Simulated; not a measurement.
# AgAsSe2, r2SCAN: a self-consistent calculation at fixed positions

Program: an electronic-structure code (development build), plane waves with its own PAW datasets. The cell matches entry 1509200 of the Crystallography Open Database, at 0.995 times its volume per atom.

## Input

Lengths are in Å, energies in eV and positions fractional. Keys for the starting density, mixing and convergence are left out.

```yaml
crystal:
  lattice:
    - [3.908128, 0.0, 0.0]
    - [-1.954064, 3.384539, 0.0]
    - [-1.954064, 1.128176, 6.780079]
  atoms:
    - { symbol: Ag, position: [0.5, 0.5, 0.5] }
    - { symbol: As, position: [0.0, 0.0, 0.0] }
    - { symbol: Se, position: [0.26, 0.74, 0.78] }
    - { symbol: Se, position: [0.74, 0.26, 0.22] }
kpoints:
  mp_grid: { grid: [5, 5, 3], shift: [0.5, 0.5, 0.0] }
magnetization:
  spin_polarized: false
scf:
  occupations: { method: fermi_dirac }
  lower_state_search: "off"
hamiltonian:
  pseudopotentials: { kind: paw }
  xc: r2scan
basis:
  ecutwfc: 500
```

## Result

- Free energy: -23425.0536 eV per cell, -5856.2634 eV per atom (its zero depends on the PAW datasets)
- Energy extrapolated to zero smearing: -23425.0521 eV per cell
- Valence electrons: 66
- k-points at the start of the run: 24
- Spin: not polarised

Electrons near each atom are the smooth valence density's integral over a sphere (radii in Å: Ag 1.40, As 1.40, Se 1.40). The spheres may overlap, only waves up to 11 Å⁻¹ are summed, and the values aren't ionic charges.

| Atom | Electrons |
|---|---|
| Ag 1 | 17.82 |
| As 2 | 13.78 |
| Se 3 | 14.98 |
| Se 4 | 14.98 |

Long-wave Fourier components of the smooth valence density, as its integral over the cell times exp(-iG·r), in electrons:

| h k l | d, Å | Re | Im |
|---|---|---|---|
| 0 0 1 | 6.780 | 1.71 | 0.00 |
| 0 0 2 | 3.390 | 2.62 | 0.00 |
| 0 1 0 | 3.339 | -4.42 | 0.00 |
| 1 0 0 | 3.339 | -4.42 | 0.00 |
| 1 -1 -1 | 3.339 | -4.43 | 0.00 |
| 0 1 1 | 3.211 | 1.11 | 0.00 |
| 1 0 -1 | 3.211 | 1.11 | 0.00 |
| 1 -1 0 | 3.211 | 1.10 | 0.00 |
| 1 0 1 | 2.817 | 41.8 | 0.00 |
| 1 -1 -2 | 2.817 | 41.8 | 0.00 |
| 0 1 -1 | 2.817 | 41.8 | 0.00 |
| 0 1 2 | 2.602 | -8.38 | 0.00 |
| 1 -1 1 | 2.602 | -8.38 | 0.00 |
| 1 0 -2 | 2.602 | -8.38 | 0.00 |

This state isn't known to be the ground state.
